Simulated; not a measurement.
# Au2UIn, HSE06: a self-consistent calculation at fixed positions

Program: an electronic-structure code (development build), plane waves with its own PAW datasets. The cell matches entry 1510434 of the Crystallography Open Database, at 1.041 times its volume per atom.

## Input

Lengths are in Å, energies in eV and positions fractional. Keys for the starting density, mixing and convergence are left out.

```yaml
crystal:
  lattice:
    - [0.0, 3.53158496, 3.53158496]
    - [3.53158496, 0.0, 3.53158496]
    - [3.53158496, 3.53158496, 0.0]
  atoms:
    - { symbol: Au, position: [0.25, 0.25, 0.25], spin: 0.0 }
    - { symbol: Au, position: [0.75, 0.75, 0.75], spin: 0.0 }
    - { symbol: U, position: [0.5, 0.5, 0.5], spin: 2.0 }
    - { symbol: In, position: [0.0, 0.0, 0.0], spin: 0.0 }
kpoints:
  mp_grid: { grid: [5, 5, 5], shift: [0, 0, 0] }
magnetization:
  spin_polarized: true
scf:
  occupations: { method: fermi_dirac, width: 0.0399 }
hamiltonian:
  pseudopotentials: { kind: paw }
  xc: hse06
basis:
  ecutwfc: 420
```

## Result

- Free energy: -45998.0508 eV per cell, -11499.5127 eV per atom (its zero depends on the PAW datasets)
- Energy extrapolated to zero smearing: -45998.0453 eV per cell
- Valence electrons: 65
- k-points at the start of the run: 10
- Spin: collinear
- Total spin moment of the cell: about 3.1 μB

Electrons near each atom are the smooth valence density's integral over a sphere (radii in Å: Au 1.40, U 1.40, In 1.40). The spheres may overlap, only waves up to 11 Å⁻¹ are summed, and the values aren't ionic charges. The spin moments are the program's own, from other spheres that don't overlap.

| Atom | Electrons | Spin moment, μB |
|---|---|---|
| Au 1 | 17.94 | 0.04 |
| Au 2 | 17.94 | 0.04 |
| U 3 | 10.90 | 2.64 |
| In 4 | 11.43 | 0.03 |

Long-wave Fourier components of the smooth valence density, as the integral over the cell of the density times exp(-iG·r), in electrons:

| h k l | d, Å | Re | Im |
|---|---|---|---|
| 0 0 1 | 4.078 | 1.25 | 0.00 |
| 0 1 0 | 4.078 | 1.25 | 0.00 |
| 1 0 0 | 4.078 | 1.25 | 0.00 |
| 1 1 1 | 4.078 | 1.25 | 0.00 |
| 0 1 1 | 3.532 | -11.1 | 0.00 |
| 1 0 1 | 3.532 | -11.1 | 0.00 |
| 1 1 0 | 3.532 | -11.1 | 0.00 |
| 0 1 -1 | 2.497 | 29.6 | 0.00 |
| 1 0 -1 | 2.497 | 29.6 | 0.00 |
| 1 1 2 | 2.497 | 29.6 | 0.00 |
| 1 2 1 | 2.497 | 29.6 | 0.00 |
| 1 -1 0 | 2.497 | 29.6 | 0.00 |
| 2 1 1 | 2.497 | 29.6 | 0.00 |
| 0 1 2 | 2.130 | 2.54 | 0.00 |

This state isn't known to be the ground state. An open f shell has many self-consistent states, and a run often ends in a higher one.
